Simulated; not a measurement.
# S4N4C4Ca2Se, a composed functional: a self-consistent calculation at fixed positions

Program: an electronic-structure code (development build), plane waves with its own PAW datasets. The cell is a crystal's, with a point defect. It was generated, and needn't be a real material.

## Input

Lengths are in Å, energies in eV and positions fractional. Keys for the starting density, mixing and convergence are left out.

```yaml
crystal:
  lattice:
    - [5.165116, 3.444484, -0.007401]
    - [5.182417, -3.470384, 0.006832]
    - [0.121673, 0.017135, -8.445201]
  atoms:
    - { symbol: S, position: [0.746747, 0.8595, 0.320104] }
    - { symbol: S, position: [0.138208, 0.259185, 0.16056] }
    - { symbol: S, position: [0.255291, 0.148651, 0.679851] }
    - { symbol: S, position: [0.878706, 0.729336, 0.815643] }
    - { symbol: "N", position: [0.767457, 0.35434, 0.559959] }
    - { symbol: "N", position: [0.657792, 0.236703, 0.955638] }
    - { symbol: "N", position: [0.22536, 0.661216, 0.442798] }
    - { symbol: "N", position: [0.333567, 0.775647, 0.047692] }
    - { symbol: C, position: [0.979107, 0.249173, 0.600768] }
    - { symbol: C, position: [0.755334, 0.009847, 0.900475] }
    - { symbol: C, position: [0.028627, 0.767684, 0.402523] }
    - { symbol: C, position: [0.264808, 0.959161, 0.108016] }
    - { symbol: Ca, position: [0.601161, 0.41525, 0.250736] }
    - { symbol: Ca, position: [0.405609, 0.586683, 0.762702] }
    - { symbol: Se, position: [0.711615, 0.035447, 0.615932] }
kpoints:
  mp_grid: { grid: [3, 3, 2], shift: [0.5, 0.0, 0.5] }
magnetization:
  spin_polarized: false
scf:
  occupations: { method: fermi_dirac }
  lower_state_search: "off"
hamiltonian:
  pseudopotentials: { kind: paw }
  xc:
    exchange: { pbe: { weight: 1.0, kappa: 0.863, mu: 0.1396 } }
    correlation: pbe
basis:
  ecutwfc: 420
```

## Result

- Free energy: -15061.0488 eV per cell, -1004.0699 eV per atom (its zero depends on the PAW datasets)
- Energy extrapolated to zero smearing: -15060.9971 eV per cell
- Valence electrons: 96
- k-points at the start of the run: 9
- Spin: not polarised

Electrons near each atom are the smooth valence density's integral over a sphere (radii in Å: S 1.32, N 1.02, C 1.06, Ca 1.40, Se 1.40). The spheres may overlap, only waves up to 11 Å⁻¹ are summed, and the values aren't ionic charges.

| Atom | Electrons |
|---|---|
| S 1 | 5.42 |
| S 2 | 5.35 |
| S 3 | 5.47 |
| S 4 | 5.45 |
| N 5 | 5.13 |
| N 6 | 4.84 |
| N 7 | 5.22 |
| N 8 | 5.29 |
| C 9 | 4.34 |
| C 10 | 3.98 |
| C 11 | 4.56 |
| C 12 | 4.61 |
| Ca 13 | 8.22 |
| Ca 14 | 8.23 |
| Se 15 | 15.01 |

Long-wave Fourier components of the smooth valence density, as its integral over the cell times exp(-iG·r), in electrons:

| h k l | d, Å | Re | Im |
|---|---|---|---|
| 0 0 1 | 8.445 | -9.98 | 10.2 |
| 0 1 0 | 5.763 | 7.99 | -2.54 |
| 1 0 0 | 5.736 | -7.25 | 13.4 |
| 1 1 0 | 5.173 | 16.2 | 13.4 |
| 0 1 1 | 4.770 | -0.61 | 9.78 |
| 1 0 1 | 4.770 | -13.0 | -12.1 |
| 0 1 -1 | 4.750 | -5.01 | -5.82 |
| 1 0 -1 | 4.720 | 1.67 | -8.75 |
| 1 1 1 | 4.440 | -8.84 | -10.7 |
| 1 1 -1 | 4.383 | 10.1 | -9.05 |
| 0 0 2 | 4.223 | -5.05 | -12.6 |
| 1 -1 0 | 3.457 | -5.74 | 9.36 |
| 1 0 2 | 3.419 | 6.86 | 2.69 |
| 0 1 2 | 3.414 | -7.36 | -12.6 |

This state isn't known to be the ground state.
